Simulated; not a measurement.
# HfTe, PBE: a self-consistent calculation at fixed positions

Program: an electronic-structure code (development build), plane waves with its own PAW datasets. The cell is a known structure type with other elements put in, then strained and with its atoms displaced. It was generated, and needn't be a real material.

## Input

Lengths are in Å, energies in eV and positions fractional. Keys for the starting density, mixing and convergence are left out.

```yaml
crystal:
  lattice:
    - [1.956238, 3.349299, 0.066545]
    - [-1.979733, 3.362864, 0.013922]
    - [0.054007, 0.04768, 4.055472]
  atoms:
    - { symbol: Hf, position: [0.342585, 0.328237, 0.514204] }
    - { symbol: Te, position: [0.023079, 0.984438, 0.007638] }
kpoints:
  mp_grid: { grid: [5, 5, 5], shift: [0.5, 0.0, 0.5] }
magnetization:
  spin_polarized: false
scf:
  occupations: { method: fermi_dirac }
  lower_state_search: "off"
hamiltonian:
  pseudopotentials: { kind: paw }
  xc: pbe
basis:
  ecutwfc: 420
```

## Result

- Free energy: -22702.3993 eV per cell, -11351.1997 eV per atom (its zero depends on the PAW datasets)
- Energy extrapolated to zero smearing: -22702.3928 eV per cell
- Valence electrons: 42
- k-points at the start of the run: 63
- Spin: not polarised

Electrons near each atom are the smooth valence density's integral over a sphere (radii in Å: Hf 1.40, Te 1.40). The spheres may overlap, only waves up to 11 Å⁻¹ are summed, and the values aren't ionic charges.

| Atom | Electrons |
|---|---|
| Hf 1 | 23.76 |
| Te 2 | 14.21 |

Long-wave Fourier components of the smooth valence density, as its integral over the cell times exp(-iG·r), in electrons:

| h k l | d, Å | Re | Im |
|---|---|---|---|
| 0 0 1 | 4.053 | -8.69 | 1.27 |
| 0 1 0 | 3.405 | 1.48 | -15.4 |
| 1 0 0 | 3.383 | -0.02 | -17.0 |
| 1 1 0 | 3.355 | 1.38 | 15.7 |
| 1 0 1 | 2.643 | 18.0 | 10.8 |
| 0 1 -1 | 2.622 | 14.3 | 15.6 |
| 1 1 1 | 2.616 | 14.4 | -15.1 |
| 0 1 1 | 2.593 | 16.7 | 13.4 |
| 1 1 -1 | 2.555 | 16.5 | -12.7 |
| 1 0 -1 | 2.554 | 15.2 | 12.7 |
| 0 0 2 | 2.027 | 18.2 | -2.78 |
| 1 -1 0 | 1.967 | 17.6 | -2.48 |
| 1 2 0 | 1.951 | 17.6 | 0.36 |
| 2 1 0 | 1.938 | 17.3 | -2.08 |

This state isn't known to be the ground state.
